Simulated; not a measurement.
# LaF2Cs, a composed functional: a self-consistent calculation at fixed positions

Program: an electronic-structure code (development build), plane waves with its own PAW datasets. The cell is a known structure type with other elements put in, then strained and with its atoms displaced. It was generated, and needn't be a real material.

## Input

Lengths are in Å, energies in eV and positions fractional. Keys for the starting density, mixing and convergence are left out.

```yaml
crystal:
  lattice:
    - [3.925857, 0.001576, -0.001194]
    - [-1.961564, 3.397675, 0.000889]
    - [-1.964598, 1.132634, 6.987921]
  atoms:
    - { symbol: La, position: [0.51684, 0.517033, 0.478279] }
    - { symbol: F, position: [0.227788, 0.7697, 0.722888] }
    - { symbol: F, position: [0.781586, 0.233192, 0.296366] }
    - { symbol: Cs, position: [0.031528, 0.023246, 0.016843] }
kpoints:
  mp_grid: { grid: [3, 3, 2], shift: [0, 0, 0] }
magnetization:
  spin_polarized: false
scf:
  occupations: { method: fermi_dirac, width: 0.0146 }
hamiltonian:
  pseudopotentials: { kind: paw }
  xc:
    exchange: pbe
    correlation: pbe
    exx: { coeff: 0.232, omega: 0.307 }
basis:
  ecutwfc: 420
```

## Result

The hybrid ran on the mesh above. Its free energy and density were then corrected to a 5×5×3 mesh, by adding the change that a PBE run showed between the two meshes.

- Free energy: -13549.2310 eV per cell, -3387.3077 eV per atom (its zero depends on the PAW datasets)
- Valence electrons: 34
- k-points at the start of the run: 10
- Spin: not polarised

Electrons near each atom are the smooth valence density's integral over a sphere (radii in Å: La 1.40, F 0.96, Cs 1.40). The spheres may overlap, only waves up to 11 Å⁻¹ are summed, and the values aren't ionic charges.

| Atom | Electrons |
|---|---|
| La 1 | 8.18 |
| F 2 | 6.69 |
| F 3 | 6.73 |
| Cs 4 | 6.73 |

Long-wave Fourier components of the smooth valence density, as its integral over the cell times exp(-iG·r), in electrons:

| h k l | d, Å | Re | Im |
|---|---|---|---|
| 0 0 1 | 6.987 | -4.80 | -1.77 |
| 0 0 2 | 3.494 | -1.84 | 1.91 |
| 1 0 0 | 3.357 | 0.91 | -0.40 |
| 1 -1 -1 | 3.355 | -1.54 | 0.92 |
| 0 1 0 | 3.355 | 0.33 | 0.07 |
| 1 0 -1 | 3.235 | -3.66 | -1.70 |
| 0 1 1 | 3.233 | -3.57 | 0.01 |
| 1 -1 0 | 3.232 | -3.13 | -0.02 |
| 1 0 1 | 2.852 | 16.0 | -1.52 |
| 1 -1 -2 | 2.852 | 16.6 | 0.50 |
| 0 1 -1 | 2.851 | 16.2 | -0.49 |
| 1 0 -2 | 2.642 | 2.07 | 1.42 |
| 0 1 2 | 2.640 | 2.29 | -1.67 |
| 1 -1 1 | 2.639 | 4.00 | -1.12 |

This state isn't known to be the ground state.
